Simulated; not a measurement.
# FeF2, r2SCAN: a self-consistent calculation at fixed positions

Program: an electronic-structure code (development build), plane waves with its own PAW datasets. The system is an isolated atom, molecule or cluster in a periodic box.

## Input

Lengths are in Å, energies in eV and positions fractional. Keys for the starting density, mixing and convergence are left out.

```yaml
crystal:
  lattice:
    - [10.466171, 0.0, 0.0]
    - [0.0, 12.24426, 0.0]
    - [0.0, 0.0, 9.89861]
  atoms:
    - { symbol: Fe, position: [0.560679361, 0.500240188, 0.492706087], spin: 4 }
    - { symbol: F, position: [0.439320639, 0.624476673, 0.535489834] }
    - { symbol: F, position: [0.442663595, 0.375523327, 0.464510166] }
kpoints:
  mp_grid: { grid: [1, 1, 1], shift: [0.0, 0.0, 0.0] }
magnetization:
  spin_polarized: true
scf:
  occupations: { method: fermi_dirac }
hamiltonian:
  pseudopotentials: { kind: paw }
  xc: r2scan
basis:
  ecutwfc: 500
```

## Result

- Free energy: -6102.1869 eV per cell, -2034.0623 eV per atom (its zero depends on the PAW datasets)
- Energy extrapolated to zero smearing: -6102.1865 eV per cell
- Valence electrons: 30
- k-points at the start of the run: 1
- Spin: collinear
- Total spin moment of the cell: about 4.0 μB

Electrons near each atom are the smooth valence density's integral over a sphere (radii in Å: Fe 1.40, F 0.96). The spheres may overlap, only waves up to 11 Å⁻¹ are summed, and the values aren't ionic charges. The spin moments are the program's own, from other spheres that don't overlap.

| Atom | Electrons | Spin moment, μB |
|---|---|---|
| Fe 1 | 14.83 | 3.30 |
| F 2 | 6.62 | 0.12 |
| F 3 | 6.63 | 0.13 |

Long-wave Fourier components of the smooth valence density, as its integral over the cell times exp(-iG·r), in electrons:

| h k l | d, Å | Re | Im |
|---|---|---|---|
| 0 1 0 | 12.244 | -25.1 | 0.03 |
| 1 0 0 | 10.466 | -27.2 | 0.12 |
| 0 0 1 | 9.899 | -28.7 | -0.66 |
| 1 1 0 | 7.956 | 22.9 | -1.59 |
| 1 -1 0 | 7.956 | 22.7 | -1.62 |
| 0 1 1 | 7.698 | 21.9 | 0.62 |
| 0 1 -1 | 7.698 | 26.3 | -0.68 |
| 1 0 1 | 7.192 | 26.3 | 0.37 |
| 1 0 -1 | 7.192 | 25.8 | -0.85 |
| 1 1 1 | 6.201 | -20.2 | 1.81 |
| 1 1 -1 | 6.201 | -23.8 | 1.46 |
| 1 -1 1 | 6.201 | -24.1 | 0.28 |
| 1 -1 -1 | 6.201 | -19.6 | 3.03 |
| 0 2 0 | 6.122 | 14.0 | -0.05 |

This state isn't known to be the ground state.
